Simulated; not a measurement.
# Sn8Ru2Li2, PBE: a self-consistent calculation at fixed positions

Program: an electronic-structure code (development build), plane waves with its own PAW datasets. The cell is disordered. It was generated, and needn't be a real material.

## Input

Lengths are in Å, energies in eV and positions fractional. Keys for the starting density, mixing and convergence are left out.

```yaml
crystal:
  lattice:
    - [7.065594, -0.21831, 0.08983]
    - [-0.155823, 5.635421, 0.601168]
    - [0.359624, 0.437114, 6.250052]
  atoms:
    - { symbol: Sn, position: [0.670626, 0.344073, 0.91621] }
    - { symbol: Sn, position: [0.507408, 0.965062, 0.350211] }
    - { symbol: Sn, position: [0.723803, 0.017509, 0.660529] }
    - { symbol: Sn, position: [0.387746, 0.235933, 0.649818] }
    - { symbol: Sn, position: [0.077278, 0.586664, 0.415182] }
    - { symbol: Sn, position: [0.733517, 0.645642, 0.202079] }
    - { symbol: Sn, position: [0.373635, 0.431605, 0.185686] }
    - { symbol: Sn, position: [0.410738, 0.688192, 0.761475] }
    - { symbol: Ru, position: [0.06557, 0.359804, 0.866004] }
    - { symbol: Ru, position: [0.010491, 0.838193, 0.864564] }
    - { symbol: Li, position: [0.943612, 0.023632, 0.291233] }
    - { symbol: Li, position: [0.273356, 0.014808, 0.064924] }
kpoints:
  mp_grid: { grid: [3, 3, 3], shift: [0.5, 0.0, 0.5] }
magnetization:
  spin_polarized: false
scf:
  occupations: { method: fermi_dirac }
  lower_state_search: "off"
hamiltonian:
  pseudopotentials: { kind: paw }
  xc: pbe
basis:
  ecutwfc: 420
```

## Result

- Free energy: -60353.0268 eV per cell, -5029.4189 eV per atom (its zero depends on the PAW datasets)
- Energy extrapolated to zero smearing: -60352.8954 eV per cell
- Valence electrons: 150
- k-points at the start of the run: 14
- Spin: not polarised

Electrons near each atom are the smooth valence density's integral over a sphere (radii in Å: Sn 1.40, Ru 1.40, Li 1.40). The spheres may overlap, only waves up to 11 Å⁻¹ are summed, and the values aren't ionic charges.

| Atom | Electrons |
|---|---|
| Sn 1 | 12.53 |
| Sn 2 | 12.58 |
| Sn 3 | 12.56 |
| Sn 4 | 12.52 |
| Sn 5 | 12.26 |
| Sn 6 | 12.44 |
| Sn 7 | 12.52 |
| Sn 8 | 12.52 |
| Ru 9 | 14.95 |
| Ru 10 | 14.91 |
| Li 11 | 2.76 |
| Li 12 | 3.10 |

Long-wave Fourier components of the smooth valence density, as its integral over the cell times exp(-iG·r), in electrons:

| h k l | d, Å | Re | Im |
|---|---|---|---|
| 1 0 0 | 7.036 | -9.43 | -1.71 |
| 0 0 1 | 6.161 | 9.07 | 17.2 |
| 0 1 0 | 5.570 | -11.1 | 1.71 |
| 1 0 1 | 4.828 | 14.1 | 12.8 |
| 0 1 1 | 4.554 | -3.41 | 5.02 |
| 1 -1 0 | 4.524 | -0.97 | 2.79 |
| 1 0 -1 | 4.464 | 7.84 | -4.33 |
| 1 1 0 | 4.226 | -10.9 | 23.0 |
| 1 1 1 | 3.826 | 12.8 | 2.00 |
| 1 -1 -1 | 3.821 | 22.2 | -4.45 |
| 0 1 -1 | 3.809 | -24.3 | -13.6 |
| 2 0 0 | 3.518 | 14.9 | -2.01 |
| 1 -1 1 | 3.494 | 7.36 | -14.3 |
| 1 1 -1 | 3.222 | 22.5 | -27.0 |

This state isn't known to be the ground state.
